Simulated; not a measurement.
# AlTl, a composed functional: a self-consistent calculation at fixed positions

Program: an electronic-structure code (development build), plane waves with its own PAW datasets. The cell is a known structure type with other elements put in, then strained and with its atoms displaced. It was generated, and needn't be a real material.

## Input

Lengths are in Å, energies in eV and positions fractional. Keys for the starting density, mixing and convergence are left out.

```yaml
crystal:
  lattice:
    - [3.390034, -0.044456, 0.020122]
    - [-0.044456, 3.597243, -0.032953]
    - [0.020122, -0.032953, 3.739248]
  atoms:
    - { symbol: Al, position: [0.981187, 0.869977, 0.025897] }
    - { symbol: Tl, position: [0.471989, 0.523877, 0.416327] }
kpoints:
  mp_grid: { grid: [4, 4, 3], shift: [0, 0, 0] }
magnetization:
  spin_polarized: false
scf:
  occupations: { method: fermi_dirac, width: 0.037 }
hamiltonian:
  pseudopotentials: { kind: paw }
  xc:
    exchange: pbe
    correlation: pbe
    exx: { coeff: 0.485, omega: 0.227 }
basis:
  ecutwfc: 420
```

## Result

The hybrid ran on the mesh above. Its free energy and density were then corrected to a 5×5×5 mesh, by adding the change that a PBE run showed between the two meshes.

- Free energy: -11987.8258 eV per cell, -5993.9129 eV per atom (its zero depends on the PAW datasets)
- Valence electrons: 16
- k-points at the start of the run: 26
- Spin: not polarised

Electrons near each atom are the smooth valence density's integral over a sphere (radii in Å: Al 1.40, Tl 1.40). The spheres may overlap, only waves up to 11 Å⁻¹ are summed, and the values aren't ionic charges.

| Atom | Electrons |
|---|---|
| Al 1 | 1.94 |
| Tl 2 | 11.44 |

Long-wave Fourier components of the smooth valence density, as its integral over the cell times exp(-iG·r), in electrons:

| h k l | d, Å | Re | Im |
|---|---|---|---|
| 0 0 1 | 3.739 | -6.38 | -4.41 |
| 0 1 0 | 3.596 | -7.53 | 1.86 |
| 1 0 0 | 3.389 | -6.98 | -1.28 |
| 0 1 -1 | 2.615 | 4.60 | -3.53 |
| 0 1 1 | 2.569 | 5.43 | 2.18 |
| 1 0 1 | 2.525 | 4.33 | 3.59 |
| 1 -1 0 | 2.498 | 5.26 | 1.71 |
| 1 0 -1 | 2.497 | 5.21 | -1.86 |
| 1 1 0 | 2.436 | 5.35 | 0.16 |
| 1 -1 1 | 2.097 | -2.80 | -3.05 |
| 1 -1 -1 | 2.058 | -4.01 | 0.85 |
| 1 1 -1 | 2.045 | -3.53 | 1.80 |
| 1 1 1 | 2.037 | -3.44 | -2.14 |
| 0 0 2 | 1.869 | 1.47 | 2.90 |

This state isn't known to be the ground state.
